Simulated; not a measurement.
# F4S4Hg6, a composed functional: a self-consistent calculation at fixed positions

Program: an electronic-structure code (development build), plane waves with its own PAW datasets. The cell is a slab in vacuum. It was generated, and needn't be a real material.

## Input

Lengths are in Å, energies in eV and positions fractional. Keys for the starting density, mixing and convergence are left out.

```yaml
crystal:
  lattice:
    - [6.963848, 0.0, 0.0]
    - [2.314645, 6.40863, 0.0]
    - [0.0, 0.0, 21.80398644]
  atoms:
    - { symbol: F, position: [0.677041, 0.582445, 0.58563353] }
    - { symbol: F, position: [0.318741, 0.247374, 0.45120118] }
    - { symbol: F, position: [0.032996, 0.159344, 0.56896001] }
    - { symbol: F, position: [0.805107, 0.862136, 0.47740426] }
    - { symbol: S, position: [0.165143, 0.597321, 0.59055374] }
    - { symbol: S, position: [0.338256, 0.762446, 0.45401006] }
    - { symbol: S, position: [0.816728, 0.366369, 0.43435903] }
    - { symbol: S, position: [0.540011, 0.130485, 0.61016303] }
    - { symbol: Hg, position: [0.004388, 0.505248, 0.50362862] }
    - { symbol: Hg, position: [0.417533, 0.947466, 0.54466472] }
    - { symbol: Hg, position: [0.857847, 0.895633, 0.60785069] }
    - { symbol: Hg, position: [0.034453, 0.037146, 0.43523627] }
    - { symbol: Hg, position: [0.529715, 0.882874, 0.38983697] }
    - { symbol: Hg, position: [0.643932, 0.286745, 0.52356497] }
kpoints:
  mp_grid: { grid: [3, 3, 1], shift: [0.5, 0.0, 0.0] }
magnetization:
  spin_polarized: false
scf:
  occupations: { method: fermi_dirac }
  lower_state_search: "off"
hamiltonian:
  pseudopotentials: { kind: paw }
  xc:
    exchange: { pbe: { weight: 1.0, kappa: 0.978, mu: 0.1279 } }
    correlation: pbe
efield:
  axis: 3
  dipole_correction: true
basis:
  ecutwfc: 420
```

## Result

- Free energy: -88698.6572 eV per cell, -6335.6184 eV per atom (its zero depends on the PAW datasets)
- Energy extrapolated to zero smearing: -88698.6027 eV per cell
- Valence electrons: 172
- k-points at the start of the run: 5
- Spin: not polarised

Electrons near each atom are the smooth valence density's integral over a sphere (radii in Å: F 0.96, S 1.32, Hg 1.40). The spheres may overlap, only waves up to 11 Å⁻¹ are summed, and the values aren't ionic charges.

| Atom | Electrons |
|---|---|
| F 1 | 6.59 |
| F 2 | 6.59 |
| F 3 | 6.60 |
| F 4 | 6.62 |
| S 5 | 5.17 |
| S 6 | 5.40 |
| S 7 | 5.49 |
| S 8 | 5.56 |
| Hg 9 | 18.58 |
| Hg 10 | 18.60 |
| Hg 11 | 18.67 |
| Hg 12 | 18.73 |
| Hg 13 | 18.53 |
| Hg 14 | 18.55 |

Long-wave Fourier components of the smooth valence density, as its integral over the cell times exp(-iG·r), in electrons:

| h k l | d, Å | Re | Im |
|---|---|---|---|
| 0 0 1 | 21.804 | -154 | 7.20 |
| 0 0 2 | 10.902 | 107 | -11.6 |
| 0 0 3 | 7.268 | -49.7 | 11.9 |
| 1 0 0 | 6.550 | 2.57 | 20.1 |
| 0 1 0 | 6.409 | 37.8 | 4.03 |
| 1 0 1 | 6.273 | -13.0 | -10.6 |
| 1 0 -1 | 6.273 | 5.03 | -22.1 |
| 0 1 1 | 6.149 | -29.9 | -3.72 |
| 0 1 -1 | 6.149 | -30.2 | 3.67 |
| 1 1 0 | 5.637 | -15.4 | -6.70 |
| 1 0 2 | 5.614 | 21.6 | 1.54 |
| 1 0 -2 | 5.614 | -7.35 | 12.9 |
| 0 1 2 | 5.525 | 10.7 | -3.18 |
| 0 1 -2 | 5.525 | 10.4 | -16.1 |

This state isn't known to be the ground state.
